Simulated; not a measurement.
# Cu2SnCdSe4, PBE: a self-consistent calculation at fixed positions

Program: an electronic-structure code (development build), plane waves with its own PAW datasets. The cell is a known structure type with other elements put in, at an estimated volume. It was generated, and needn't be a real material.

## Input

Lengths are in Å, energies in eV and positions fractional. Keys for the starting density, mixing and convergence are left out.

```yaml
crystal:
  lattice:
    - [0.0, 5.870077, 0.0]
    - [5.870077, 0.0, 0.0]
    - [2.935038, 2.935038, -5.778433]
  atoms:
    - { symbol: Cu, position: [0.25, 0.75, 0.5] }
    - { symbol: Cu, position: [0.75, 0.25, 0.5] }
    - { symbol: Sn, position: [0.5, 0.5, 0.0] }
    - { symbol: Cd, position: [0.0, 0.0, 0.0] }
    - { symbol: Se, position: [0.3794, 0.3794, 0.7526] }
    - { symbol: Se, position: [0.6206, 0.132, 0.2474] }
    - { symbol: Se, position: [0.868, 0.868, 0.7526] }
    - { symbol: Se, position: [0.132, 0.6206, 0.2474] }
kpoints:
  mp_grid: { grid: [4, 4, 3], shift: [0.0, 0.0, 0.5] }
magnetization:
  spin_polarized: false
scf:
  occupations: { method: fermi_dirac }
  lower_state_search: "off"
hamiltonian:
  pseudopotentials: { kind: paw }
  xc: pbe
basis:
  ecutwfc: 420
```

## Result

- Free energy: -49407.5372 eV per cell, -6175.9421 eV per atom (its zero depends on the PAW datasets)
- Energy extrapolated to zero smearing: -49407.5343 eV per cell
- Valence electrons: 136
- k-points at the start of the run: 17
- Spin: not polarised

Electrons near each atom are the smooth valence density's integral over a sphere (radii in Å: Cu 1.40, Sn 1.40, Cd 1.40, Se 1.40). The spheres may overlap, only waves up to 11 Å⁻¹ are summed, and the values aren't ionic charges.

| Atom | Electrons |
|---|---|
| Cu 1 | 18.40 |
| Cu 2 | 18.40 |
| Sn 3 | 12.44 |
| Cd 4 | 18.89 |
| Se 5 | 15.16 |
| Se 6 | 15.16 |
| Se 7 | 15.16 |
| Se 8 | 15.16 |

Long-wave Fourier components of the smooth valence density, as its integral over the cell times exp(-iG·r), in electrons:

| h k l | d, Å | Re | Im |
|---|---|---|---|
| 0 0 1 | 5.778 | -4.81 | 0.00 |
| 0 1 0 | 5.234 | 4.54 | 0.00 |
| 0 1 1 | 5.234 | 4.54 | 0.00 |
| 1 0 0 | 5.234 | 4.54 | 0.00 |
| 1 0 1 | 5.234 | 4.54 | 0.00 |
| 1 1 1 | 4.151 | -6.76 | 0.00 |
| 1 -1 0 | 4.151 | -6.76 | 0.00 |
| 1 1 0 | 3.371 | 53.9 | 46.7 |
| 1 1 2 | 3.371 | 53.9 | -46.7 |
| 1 -1 1 | 3.371 | 53.9 | 46.7 |
| 1 -1 -1 | 3.371 | 53.9 | -46.7 |
| 0 1 2 | 3.221 | 6.69 | 0.00 |
| 0 1 -1 | 3.221 | 6.69 | 0.00 |
| 1 0 2 | 3.221 | 6.69 | 0.00 |

This state isn't known to be the ground state.
